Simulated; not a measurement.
# CsHgBr3, a composed functional: a self-consistent calculation at fixed positions

Program: an electronic-structure code (development build), plane waves with its own PAW datasets. The cell is strained, with displaced atoms. It was generated, and needn't be a real material.

## Input

Lengths are in Å, energies in eV and positions fractional. Keys for the starting density, mixing and convergence are left out.

```yaml
crystal:
  lattice:
    - [5.873291, 0.004014, -0.010933]
    - [0.004014, 5.887625, -0.003227]
    - [-0.010933, -0.003227, 5.876779]
  atoms:
    - { symbol: Cs, position: [0.003464, 0.970032, 0.015717] }
    - { symbol: Hg, position: [0.568138, 0.493792, 0.516471] }
    - { symbol: Br, position: [0.046999, 0.535269, 0.451264] }
    - { symbol: Br, position: [0.52366, 0.970536, 0.531154] }
    - { symbol: Br, position: [0.515118, 0.514147, 0.978469] }
kpoints:
  mp_grid: { grid: [2, 2, 2], shift: [0, 0, 0] }
magnetization:
  spin_polarized: false
scf:
  occupations: { method: methfessel_paxton, width: 0.0185 }
hamiltonian:
  pseudopotentials: { kind: paw }
  xc: { preset: r2scan0, exx: 0.277 }
basis:
  ecutwfc: 500
```

## Result

The hybrid ran on the mesh above. Its free energy and density were then corrected to a 3×3×3 mesh, by adding the change that an r2SCAN run showed between the two meshes.

- Free energy: -27893.2621 eV per cell, -5578.6524 eV per atom (its zero depends on the PAW datasets)
- Valence electrons: 50
- k-points at the start of the run: 8
- Spin: not polarised

Electrons near each atom are the smooth valence density's integral over a sphere (radii in Å: Cs 1.40, Hg 1.40, Br 1.40). The spheres may overlap, only waves up to 11 Å⁻¹ are summed, and the values aren't ionic charges.

| Atom | Electrons |
|---|---|
| Cs 1 | 6.66 |
| Hg 2 | 18.24 |
| Br 3 | 6.04 |
| Br 4 | 6.07 |
| Br 5 | 6.07 |

Long-wave Fourier components of the smooth valence density, as its integral over the cell times exp(-iG·r), in electrons:

| h k l | d, Å | Re | Im |
|---|---|---|---|
| 0 1 0 | 5.888 | -16.5 | 3.35 |
| 0 0 1 | 5.877 | -16.1 | 1.34 |
| 1 0 0 | 5.873 | -15.1 | 6.76 |
| 1 0 -1 | 4.162 | 15.6 | -0.67 |
| 0 1 -1 | 4.162 | 15.0 | 0.62 |
| 1 1 0 | 4.161 | 14.8 | -3.75 |
| 0 1 1 | 4.157 | 15.4 | -0.38 |
| 1 -1 0 | 4.155 | 14.0 | -6.10 |
| 1 0 1 | 4.146 | 13.1 | -10.1 |
| 1 1 -1 | 3.401 | -0.25 | 1.92 |
| 1 -1 -1 | 3.396 | 1.27 | 2.11 |
| 1 1 1 | 3.390 | 2.18 | 5.30 |
| 1 -1 1 | 3.390 | 2.03 | 5.75 |
| 0 2 0 | 2.944 | 22.7 | 1.37 |

This state isn't known to be the ground state.
